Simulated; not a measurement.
# Te, r2SCAN: a self-consistent calculation at fixed positions

Program: an electronic-structure code (development build), plane waves with its own PAW datasets. The system is an isolated atom, molecule or cluster in a periodic box.

## Input

Lengths are in Å, energies in eV and positions fractional. Keys for the starting density, mixing and convergence are left out.

```yaml
crystal:
  lattice:
    - [7.424527, 0.0, 0.0]
    - [0.0, 7.424527, 0.0]
    - [0.0, 0.0, 7.424527]
  atoms:
    - { symbol: Te, position: [0.5, 0.5, 0.5], spin: 2.0 }
kpoints:
  mp_grid: { grid: [1, 1, 1], shift: [0.0, 0.0, 0.0] }
magnetization:
  spin_polarized: true
scf:
  occupations: { method: gaussian, width: 0.0823 }
hamiltonian:
  pseudopotentials: { kind: paw }
  xc: r2scan
basis:
  ecutwfc: 500
```

## Result

- Free energy: -6992.5170 eV per cell, -6992.5170 eV per atom (its zero depends on the PAW datasets)
- Energy extrapolated to zero smearing: -6992.5170 eV per cell
- Valence electrons: 16
- k-points at the start of the run: 1 (the crystal's symmetry wasn't imposed)
- Spin: collinear
- Total spin moment of the cell: about 2.0 μB

Electrons near each atom are the smooth valence density's integral over a sphere (radii in Å: Te 1.40). The spheres may overlap, only waves up to 11 Å⁻¹ are summed, and the values aren't ionic charges. The spin moments are the program's own, from other spheres that don't overlap.

| Atom | Electrons | Spin moment, μB |
|---|---|---|
| Te 1 | 13.83 | 2.00 |

Long-wave Fourier components of the smooth valence density, as its integral over the cell times exp(-iG·r), in electrons:

| h k l | d, Å | Re | Im |
|---|---|---|---|
| 0 0 1 | 7.425 | -14.4 | 0.00 |
| 0 1 0 | 7.425 | -14.4 | 0.00 |
| 1 0 0 | 7.425 | -14.4 | 0.00 |
| 0 1 1 | 5.250 | 13.2 | 0.00 |
| 0 1 -1 | 5.250 | 12.9 | 0.00 |
| 1 0 1 | 5.250 | 12.9 | 0.00 |
| 1 0 -1 | 5.250 | 13.2 | 0.00 |
| 1 1 0 | 5.250 | 13.2 | 0.00 |
| 1 -1 0 | 5.250 | 12.9 | 0.00 |
| 1 1 1 | 4.287 | -12.0 | 0.00 |
| 1 1 -1 | 4.287 | -12.0 | 0.00 |
| 1 -1 1 | 4.287 | -11.6 | 0.00 |
| 1 -1 -1 | 4.287 | -12.0 | 0.00 |
| 0 0 2 | 3.712 | 11.0 | 0.00 |

This state isn't known to be the ground state.
